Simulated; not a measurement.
# Li2O7P2Ni2, a composed functional: a self-consistent calculation at fixed positions

Program: an electronic-structure code (development build), plane waves with its own PAW datasets. The cell is a crystal's, with a point defect. It was generated, and needn't be a real material.

## Input

Lengths are in Å, energies in eV and positions fractional. Keys for the starting density, mixing and convergence are left out.

```yaml
crystal:
  lattice:
    - [2.681039, 3.968902, 0.032963]
    - [2.673084, -3.963657, -0.129113]
    - [0.109897, -0.12213, -5.835038]
  atoms:
    - { symbol: Li, position: [0.675696, 0.322459, 0.750226] }
    - { symbol: Li, position: [0.323789, 0.673009, 0.244537] }
    - { symbol: O, position: [0.248938, 0.757449, 0.959262] }
    - { symbol: O, position: [0.750595, 0.240675, 0.445386] }
    - { symbol: O, position: [0.242815, 0.756367, 0.543818] }
    - { symbol: P, position: [0.349585, 0.641446, 0.75118] }
    - { symbol: P, position: [0.647264, 0.353157, 0.251722] }
    - { symbol: O, position: [0.690608, 0.761652, 0.750467] }
    - { symbol: O, position: [0.308174, 0.238516, 0.24626] }
    - { symbol: O, position: [0.757909, 0.689798, 0.254946] }
    - { symbol: O, position: [0.245607, 0.308396, 0.755805] }
    - { symbol: Ni, position: [0.001031, 0.996866, 0.997956] }
    - { symbol: Ni, position: [0.991786, 0.993713, 0.495531] }
kpoints:
  mp_grid: { grid: [4, 4, 3], shift: [0.0, 0.0, 0.0] }
magnetization:
  spin_polarized: false
scf:
  occupations: { method: fermi_dirac, width: 0.0339 }
  lower_state_search: "off"
hamiltonian:
  pseudopotentials: { kind: paw }
  xc:
    exchange: { pbe: { weight: 1.0, kappa: 0.991, mu: 0.1467 } }
    correlation: pbe
basis:
  ecutwfc: 420
```

## Result

- Free energy: -17447.5986 eV per cell, -1342.1230 eV per atom (its zero depends on the PAW datasets)
- Energy extrapolated to zero smearing: -17447.5816 eV per cell
- Valence electrons: 94
- k-points at the start of the run: 26
- Spin: not polarised

Electrons near each atom are the smooth valence density's integral over a sphere (radii in Å: Li 1.40, O 0.95, P 1.39, Ni 1.38). The spheres may overlap, only waves up to 11 Å⁻¹ are summed, and the values aren't ionic charges.

| Atom | Electrons |
|---|---|
| Li 1 | 3.23 |
| Li 2 | 4.06 |
| O 3 | 5.97 |
| O 4 | 6.09 |
| O 5 | 6.02 |
| P 6 | 10.87 |
| P 7 | 9.70 |
| O 8 | 5.94 |
| O 9 | 5.92 |
| O 10 | 5.95 |
| O 11 | 5.98 |
| Ni 12 | 17.70 |
| Ni 13 | 17.90 |

Long-wave Fourier components of the smooth valence density, as its integral over the cell times exp(-iG·r), in electrons:

| h k l | d, Å | Re | Im |
|---|---|---|---|
| 0 0 1 | 5.828 | -4.88 | 0.73 |
| 1 0 0 | 4.442 | 22.5 | -4.61 |
| 0 1 0 | 4.429 | 23.1 | 6.07 |
| 1 -1 0 | 3.964 | 29.3 | -0.66 |
| 0 1 1 | 3.621 | -5.07 | 3.86 |
| 1 0 1 | 3.546 | 4.55 | -6.16 |
| 1 0 -1 | 3.520 | -5.02 | -5.64 |
| 0 1 -1 | 3.439 | 4.26 | 4.00 |
| 1 -1 -1 | 3.343 | 12.6 | 0.47 |
| 1 -1 1 | 3.216 | -3.38 | -1.44 |
| 0 0 2 | 2.914 | 13.7 | 3.94 |
| 1 1 0 | 2.676 | 28.2 | 1.55 |
| 0 1 2 | 2.497 | 32.5 | 5.48 |
| 1 1 1 | 2.466 | -3.70 | -0.76 |

This state isn't known to be the ground state.
